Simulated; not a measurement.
# Cs2MoCl6, r2SCAN: a self-consistent calculation at fixed positions

Program: an electronic-structure code (development build), plane waves with its own PAW datasets. The cell is strained, with displaced atoms. It was generated, and needn't be a real material.

## Input

Lengths are in Å, energies in eV and positions fractional. Keys for the starting density, mixing and convergence are left out.

```yaml
crystal:
  lattice:
    - [-0.049284, 5.151794, 5.206674]
    - [5.245207, -0.040825, 5.198215]
    - [5.202772, 5.100901, 0.001609]
  atoms:
    - { symbol: Cs, position: [0.244452, 0.245072, 0.264729] }
    - { symbol: Cs, position: [0.745951, 0.736063, 0.765288] }
    - { symbol: Mo, position: [0.009129, 0.006946, 0.008076] }
    - { symbol: Cl, position: [0.230491, 0.753805, 0.234225] }
    - { symbol: Cl, position: [0.249568, 0.747739, 0.771089] }
    - { symbol: Cl, position: [0.77053, 0.215007, 0.77943] }
    - { symbol: Cl, position: [0.758259, 0.232495, 0.237375] }
    - { symbol: Cl, position: [0.23628, 0.232562, 0.760458] }
    - { symbol: Cl, position: [0.758954, 0.767916, 0.238954] }
kpoints:
  mp_grid: { grid: [3, 3, 3], shift: [0.0, 0.0, 0.0] }
magnetization:
  spin_polarized: false
scf:
  occupations: { method: fermi_dirac }
  lower_state_search: "off"
hamiltonian:
  pseudopotentials: { kind: paw }
  xc: r2scan
basis:
  ecutwfc: 500
```

## Result

- Free energy: -22855.3671 eV per cell, -2539.4852 eV per atom (its zero depends on the PAW datasets)
- Energy extrapolated to zero smearing: -22855.1947 eV per cell
- Valence electrons: 74
- k-points at the start of the run: 14
- Spin: not polarised

Electrons near each atom are the smooth valence density's integral over a sphere (radii in Å: Cs 1.40, Mo 1.40, Cl 1.28). The spheres may overlap, only waves up to 11 Å⁻¹ are summed, and the values aren't ionic charges.

| Atom | Electrons |
|---|---|
| Cs 1 | 6.68 |
| Cs 2 | 6.68 |
| Mo 3 | 12.42 |
| Cl 4 | 6.26 |
| Cl 5 | 6.19 |
| Cl 6 | 6.23 |
| Cl 7 | 6.23 |
| Cl 8 | 6.24 |
| Cl 9 | 6.20 |

Long-wave Fourier components of the smooth valence density, as the integral over the cell of the density times exp(-iG·r), in electrons:

| h k l | d, Å | Re | Im |
|---|---|---|---|
| 1 0 0 | 6.044 | 14.3 | -0.61 |
| 0 1 0 | 6.031 | 14.6 | -0.25 |
| 1 1 1 | 5.969 | 16.3 | -1.44 |
| 0 0 1 | 5.966 | 15.3 | -0.65 |
| 0 1 1 | 5.248 | 10.3 | -0.41 |
| 1 1 0 | 5.202 | 10.4 | -0.85 |
| 1 0 1 | 5.146 | 10.7 | -0.32 |
| 1 -1 0 | 3.707 | 8.86 | 1.44 |
| 1 0 -1 | 3.697 | 8.51 | 1.21 |
| 1 2 1 | 3.692 | 8.52 | -0.76 |
| 2 1 1 | 3.662 | 8.67 | -2.47 |
| 0 1 -1 | 3.655 | 8.78 | 0.94 |
| 1 1 2 | 3.642 | 8.73 | -2.43 |
| 1 -1 -1 | 3.174 | 7.38 | 0.37 |

This state isn't known to be the ground state.
